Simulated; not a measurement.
# YH2, B3LYP: a self-consistent calculation at fixed positions

Program: an electronic-structure code (development build), plane waves with its own PAW datasets. The cell is a known structure type with other elements put in, at an estimated volume. It was generated, and needn't be a real material.

## Input

Lengths are in Å, energies in eV and positions fractional. Keys for the starting density, mixing and convergence are left out.

```yaml
crystal:
  lattice:
    - [0.0, 2.588679, 2.588679]
    - [2.588679, 0.0, 2.588679]
    - [2.588679, 2.588679, 0.0]
  atoms:
    - { symbol: "Y", position: [0.0, 0.0, 0.0] }
    - { symbol: H, position: [0.25, 0.25, 0.25] }
    - { symbol: H, position: [0.75, 0.75, 0.75] }
kpoints:
  mp_grid: { grid: [4, 4, 4], shift: [0, 0, 0] }
magnetization:
  spin_polarized: false
scf:
  occupations: { method: fermi_dirac, width: 0.0859 }
hamiltonian:
  pseudopotentials: { kind: paw }
  xc: b3lyp
basis:
  ecutwfc: 420
```

## Result

The hybrid ran on the mesh above. Its free energy and density were then corrected to a 6×6×6 mesh, by adding the change that a BLYP run showed between the two meshes.

- Free energy: -3894.6118 eV per cell, -1298.2039 eV per atom (its zero depends on the PAW datasets)
- Valence electrons: 13
- k-points at the start of the run: 8
- Spin: not polarised

Electrons near each atom are the smooth valence density's integral over a sphere (radii in Å: Y 1.40, H 0.66). The spheres may overlap, only waves up to 11 Å⁻¹ are summed, and the values aren't ionic charges.

| Atom | Electrons |
|---|---|
| Y 1 | 8.89 |
| H 2 | 0.72 |
| H 3 | 0.72 |

Long-wave Fourier components of the smooth valence density, as its integral over the cell times exp(-iG·r), in electrons:

| h k l | d, Å | Re | Im |
|---|---|---|---|
| 0 0 1 | 2.989 | 5.19 | 0.00 |
| 0 1 0 | 2.989 | 5.19 | 0.00 |
| 1 0 0 | 2.989 | 5.19 | 0.00 |
| 1 1 1 | 2.989 | 5.19 | 0.00 |
| 0 1 1 | 2.589 | 3.01 | 0.00 |
| 1 0 1 | 2.589 | 3.01 | 0.00 |
| 1 1 0 | 2.589 | 3.01 | 0.00 |
| 1 1 2 | 1.831 | 3.25 | 0.00 |
| 1 2 1 | 1.831 | 3.25 | 0.00 |
| 1 -1 0 | 1.831 | 3.25 | 0.00 |
| 2 1 1 | 1.831 | 3.25 | 0.00 |
| 0 1 -1 | 1.831 | 3.25 | 0.00 |
| 1 0 -1 | 1.831 | 3.25 | 0.00 |
| 0 1 2 | 1.561 | 1.46 | 0.00 |

This state isn't known to be the ground state.
